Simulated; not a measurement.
# Si4Li4Nb5, RPBE +U: a self-consistent calculation at fixed positions

Program: an electronic-structure code (development build), plane waves with its own PAW datasets. The cell is a known structure type with other elements put in, at an estimated volume. It was generated, and needn't be a real material.

## Input

Lengths are in Å, energies in eV and positions fractional. Keys for the starting density, mixing and convergence are left out.

```yaml
crystal:
  lattice:
    - [0.0, 0.0, 3.608282]
    - [5.106555, -5.106555, 1.804141]
    - [5.106555, 5.106555, -1.804141]
  atoms:
    - { symbol: Si, position: [0.2481, 0.1923, 0.6885] }
    - { symbol: Si, position: [0.4404, 0.3115, 0.1923] }
    - { symbol: Si, position: [0.7519, 0.8077, 0.3115] }
    - { symbol: Si, position: [0.5596, 0.6885, 0.8077] }
    - { symbol: Li, position: [0.39695, 0.68469, 0.47859] }
    - { symbol: Li, position: [0.08164, 0.52141, 0.68469] }
    - { symbol: Li, position: [0.60305, 0.31531, 0.52141] }
    - { symbol: Li, position: [0.91836, 0.47859, 0.31531] }
    - { symbol: Nb, position: [0.12863, 0.06713, 0.32439] }
    - { symbol: Nb, position: [0.19576, 0.67561, 0.06713] }
    - { symbol: Nb, position: [0.87137, 0.93287, 0.67561] }
    - { symbol: Nb, position: [0.80424, 0.32439, 0.93287] }
    - { symbol: Nb, position: [0.5, 0.0, 0.0] }
kpoints:
  mp_grid: { grid: [5, 3, 3], shift: [0.5, 0.0, 0.0] }
magnetization:
  spin_polarized: false
scf:
  occupations: { method: methfessel_paxton, width: 0.2491 }
  lower_state_search: "off"
hamiltonian:
  pseudopotentials: { kind: paw }
  xc: rpbe
  hubbard:
    projectors: all-electron-ortho-atomic
    sites: [{ species: Nb, l: d, u_eff: 1.91 }]
basis:
  ecutwfc: 420
```

## Result

- Free energy: -26166.7918 eV per cell, -2012.8301 eV per atom (its zero depends on the PAW datasets)
- Energy extrapolated to zero smearing: -26166.7910 eV per cell
- Valence electrons: 93
- k-points at the start of the run: 23
- Spin: not polarised

Electrons near each atom are the smooth valence density's integral over a sphere (radii in Å: Si 1.40, Li 1.40, Nb 1.40). The spheres may overlap, only waves up to 11 Å⁻¹ are summed, and the values aren't ionic charges.

| Atom | Electrons |
|---|---|
| Si 1 | 3.73 |
| Si 2 | 3.73 |
| Si 3 | 3.73 |
| Si 4 | 3.73 |
| Li 5 | 3.38 |
| Li 6 | 3.38 |
| Li 7 | 3.38 |
| Li 8 | 3.38 |
| Nb 9 | 11.34 |
| Nb 10 | 11.34 |
| Nb 11 | 11.34 |
| Nb 12 | 11.34 |
| Nb 13 | 11.45 |

Eigenvalues of the Hubbard occupation matrices (for one spin):

- Nb 9 4d: 0.35 0.39 0.47 0.47 0.55
- Nb 10 4d: 0.35 0.40 0.47 0.47 0.55
- Nb 11 4d: 0.35 0.39 0.47 0.47 0.55
- Nb 12 4d: 0.35 0.40 0.47 0.47 0.55
- Nb 13 4d: 0.33 0.34 0.49 0.49 0.49

Long-wave Fourier components of the smooth valence density, as its integral over the cell times exp(-iG·r), in electrons:

| h k l | d, Å | Re | Im |
|---|---|---|---|
| 0 0 1 | 7.222 | 14.4 | 0.00 |
| 0 1 0 | 7.222 | 14.4 | 0.00 |
| 0 1 1 | 5.107 | -4.09 | 0.00 |
| 0 1 -1 | 5.107 | -4.09 | 0.00 |
| 0 0 2 | 3.611 | 5.46 | 0.00 |
| 0 2 0 | 3.611 | 5.46 | 0.00 |
| 1 0 0 | 3.402 | 5.63 | 0.00 |
| 1 0 -1 | 3.402 | 5.63 | 0.00 |
| 1 1 0 | 3.402 | 5.63 | 0.00 |
| 1 1 -1 | 3.402 | 5.63 | 0.00 |
| 0 1 2 | 3.230 | 6.94 | 0.00 |
| 0 1 -2 | 3.230 | -14.2 | 0.00 |
| 0 2 1 | 3.230 | -14.2 | 0.00 |
| 0 2 -1 | 3.230 | 6.94 | 0.00 |

This state isn't known to be the ground state.
